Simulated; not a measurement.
# K2Cu2F6, r2SCAN: a self-consistent calculation at fixed positions

Program: an electronic-structure code (development build), plane waves with its own PAW datasets. The cell is a known structure type with other elements put in, at an estimated volume. It was generated, and needn't be a real material.

## Input

Lengths are in Å, energies in eV and positions fractional. Keys for the starting density, mixing and convergence are left out.

```yaml
crystal:
  lattice:
    - [3.917581, 3.917581, 0.0]
    - [0.0, 3.917581, 3.917581]
    - [3.917581, 0.0, 3.917581]
  atoms:
    - { symbol: K, position: [0.25, 0.25, 0.25] }
    - { symbol: K, position: [0.75, 0.75, 0.75] }
    - { symbol: Cu, position: [0.0, 0.0, 0.0], spin: 1.0 }
    - { symbol: Cu, position: [0.5, 0.5, 0.5], spin: 1.0 }
    - { symbol: F, position: [0.25, 0.75, 0.25] }
    - { symbol: F, position: [0.75, 0.25, 0.75] }
    - { symbol: F, position: [0.25, 0.25, 0.75] }
    - { symbol: F, position: [0.75, 0.75, 0.25] }
    - { symbol: F, position: [0.25, 0.75, 0.75] }
    - { symbol: F, position: [0.75, 0.25, 0.25] }
kpoints:
  mp_grid: { grid: [4, 4, 4], shift: [0.0, 0.0, 0.0] }
magnetization:
  spin_polarized: true
scf:
  occupations: { method: fermi_dirac }
hamiltonian:
  pseudopotentials: { kind: paw }
  xc: r2scan
basis:
  ecutwfc: 500
```

## Result

- Free energy: -21212.1047 eV per cell, -2121.2105 eV per atom (its zero depends on the PAW datasets)
- Energy extrapolated to zero smearing: -21212.0693 eV per cell
- Valence electrons: 98
- k-points at the start of the run: 8
- Spin: collinear
- Total spin moment of the cell: about 2.0 μB

Electrons near each atom are the smooth valence density's integral over a sphere (radii in Å: K 1.40, Cu 1.40, F 0.96). The spheres may overlap, only waves up to 11 Å⁻¹ are summed, and the values aren't ionic charges. The spin moments are the program's own, from other spheres that don't overlap.

| Atom | Electrons | Spin moment, μB |
|---|---|---|
| K 1 | 7.86 | 0.00 |
| K 2 | 7.86 | 0.00 |
| Cu 3 | 19.14 | 0.77 |
| Cu 4 | 19.14 | 0.77 |
| F 5 | 6.77 | 0.08 |
| F 6 | 6.77 | 0.08 |
| F 7 | 6.77 | 0.08 |
| F 8 | 6.77 | 0.08 |
| F 9 | 6.77 | 0.08 |
| F 10 | 6.77 | 0.08 |

Long-wave Fourier components of the smooth valence density, as the integral over the cell of the density times exp(-iG·r), in electrons:

| h k l | d, Å | Re | Im |
|---|---|---|---|
| 0 1 1 | 3.918 | 31.6 | 0.00 |
| 1 0 1 | 3.918 | 31.6 | 0.00 |
| 1 1 0 | 3.918 | 31.6 | 0.00 |
| 0 1 -1 | 2.770 | 26.6 | 0.00 |
| 1 0 -1 | 2.770 | 26.6 | 0.00 |
| 1 1 2 | 2.770 | 26.6 | 0.00 |
| 1 2 1 | 2.770 | 26.6 | 0.00 |
| 1 -1 0 | 2.770 | 26.6 | 0.00 |
| 2 1 1 | 2.770 | 26.6 | 0.00 |
| 0 0 2 | 2.262 | -9.54 | 0.00 |
| 0 2 0 | 2.262 | -9.54 | 0.00 |
| 2 0 0 | 2.262 | -9.54 | 0.00 |
| 2 2 2 | 2.262 | -9.54 | 0.00 |
| 0 2 2 | 1.959 | 51.6 | 0.00 |

This state isn't known to be the ground state.
